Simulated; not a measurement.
# Sb2Ni2Se6, r2SCAN: a self-consistent calculation at fixed positions

Program: an electronic-structure code (development build), plane waves with its own PAW datasets. The cell is a known structure type with other elements put in, at an estimated volume. It was generated, and needn't be a real material.

## Input

Lengths are in Å, energies in eV and positions fractional. Keys for the starting density, mixing and convergence are left out.

```yaml
crystal:
  lattice:
    - [6.483175, 0.0, 0.0]
    - [-3.241587, 5.614595, 0.0]
    - [-3.241587, 1.871532, 6.829841]
  atoms:
    - { symbol: Sb, position: [0.5569, 0.4431, 0.6707] }
    - { symbol: Ni, position: [0.8313, 0.1687, 0.4939] }
    - { symbol: Ni, position: [0.1658, 0.8342, 0.4974] }
    - { symbol: Se, position: [0.5697, 0.0582, 0.7438] }
    - { symbol: Se, position: [0.9418, 0.7677, 0.7438] }
    - { symbol: Se, position: [0.2323, 0.4303, 0.7438] }
    - { symbol: Sb, position: [0.4437, 0.5563, 0.3311] }
    - { symbol: Se, position: [0.4115, 0.917, 0.24] }
    - { symbol: Se, position: [0.083, 0.2545, 0.24] }
    - { symbol: Se, position: [0.7455, 0.5885, 0.24] }
kpoints:
  mp_grid: { grid: [4, 4, 3], shift: [0.0, 0.0, 0.0] }
magnetization:
  spin_polarized: false
scf:
  occupations: { method: fermi_dirac, width: 0.0219 }
  lower_state_search: "off"
hamiltonian:
  pseudopotentials: { kind: paw }
  xc: r2scan
basis:
  ecutwfc: 500
```

## Result

- Free energy: -57552.8038 eV per cell, -5755.2804 eV per atom (its zero depends on the PAW datasets)
- Energy extrapolated to zero smearing: -57552.7961 eV per cell
- Valence electrons: 162
- k-points at the start of the run: 26
- Spin: not polarised

Electrons near each atom are the smooth valence density's integral over a sphere (radii in Å: Sb 1.40, Ni 1.38, Se 1.40). The spheres may overlap, only waves up to 11 Å⁻¹ are summed, and the values aren't ionic charges.

| Atom | Electrons |
|---|---|
| Sb 1 | 13.71 |
| Ni 2 | 17.06 |
| Ni 3 | 17.16 |
| Se 4 | 15.07 |
| Se 5 | 15.07 |
| Se 6 | 15.07 |
| Sb 7 | 14.04 |
| Se 8 | 15.21 |
| Se 9 | 15.21 |
| Se 10 | 15.21 |

Long-wave Fourier components of the smooth valence density, as its integral over the cell times exp(-iG·r), in electrons:

| h k l | d, Å | Re | Im |
|---|---|---|---|
| 0 0 1 | 6.830 | -45.3 | -0.86 |
| 0 1 0 | 5.415 | -4.97 | 3.15 |
| 1 0 0 | 5.415 | -4.96 | -3.15 |
| 1 -1 -1 | 5.415 | -4.97 | 3.15 |
| 1 -1 0 | 4.924 | -0.86 | 1.61 |
| 0 1 1 | 4.924 | -0.86 | 1.61 |
| 1 0 -1 | 4.924 | -0.86 | -1.61 |
| 0 1 -1 | 3.784 | -9.12 | -1.39 |
| 1 -1 -2 | 3.784 | -9.12 | -1.39 |
| 1 0 1 | 3.784 | -9.12 | 1.39 |
| 0 0 2 | 3.415 | -51.5 | -5.47 |
| 1 -1 1 | 3.310 | 17.2 | -2.21 |
| 0 1 2 | 3.310 | 17.2 | -2.21 |
| 1 0 -2 | 3.310 | 17.2 | 2.21 |

This state isn't known to be the ground state.
